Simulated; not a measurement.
# LaPd, PBE: a self-consistent calculation at fixed positions

Program: an electronic-structure code (development build), plane waves with its own PAW datasets. The cell is a known structure type with other elements put in, at an estimated volume. It was generated, and needn't be a real material.

## Input

Lengths are in Å, energies in eV and positions fractional. Keys for the starting density, mixing and convergence are left out.

```yaml
crystal:
  lattice:
    - [3.256332, 0.0, 0.0]
    - [0.0, 3.256332, 0.0]
    - [0.0, 0.0, 3.905318]
  atoms:
    - { symbol: La, position: [0.0, 0.0, 0.0] }
    - { symbol: Pd, position: [0.5, 0.5, 0.5] }
kpoints:
  mp_grid: { grid: [6, 6, 5], shift: [0.0, 0.0, 0.0] }
magnetization:
  spin_polarized: false
scf:
  occupations: { method: fermi_dirac }
  lower_state_search: "off"
hamiltonian:
  pseudopotentials: { kind: paw }
  xc: pbe
basis:
  ecutwfc: 420
```

## Result

- Free energy: -13223.9400 eV per cell, -6611.9700 eV per atom (its zero depends on the PAW datasets)
- Energy extrapolated to zero smearing: -13223.9072 eV per cell
- Valence electrons: 29
- k-points at the start of the run: 30
- Spin: not polarised

Electrons near each atom are the smooth valence density's integral over a sphere (radii in Å: La 1.40, Pd 1.40). The spheres may overlap, only waves up to 11 Å⁻¹ are summed, and the values aren't ionic charges.

| Atom | Electrons |
|---|---|
| La 1 | 8.45 |
| Pd 2 | 17.43 |

Long-wave Fourier components of the smooth valence density, as its integral over the cell times exp(-iG·r), in electrons:

| h k l | d, Å | Re | Im |
|---|---|---|---|
| 0 0 1 | 3.905 | -8.02 | 0.00 |
| 0 1 0 | 3.256 | -7.84 | 0.00 |
| 1 0 0 | 3.256 | -7.84 | 0.00 |
| 0 1 1 | 2.501 | 12.6 | 0.00 |
| 0 1 -1 | 2.501 | 12.6 | 0.00 |
| 1 0 1 | 2.501 | 12.6 | 0.00 |
| 1 0 -1 | 2.501 | 12.6 | 0.00 |
| 1 1 0 | 2.303 | 11.2 | 0.00 |
| 1 -1 0 | 2.303 | 11.2 | 0.00 |
| 1 1 1 | 1.984 | -5.85 | 0.00 |
| 1 1 -1 | 1.984 | -5.85 | 0.00 |
| 1 -1 1 | 1.984 | -5.85 | 0.00 |
| 1 -1 -1 | 1.984 | -5.85 | 0.00 |
| 0 0 2 | 1.953 | 8.34 | 0.00 |

This state isn't known to be the ground state.
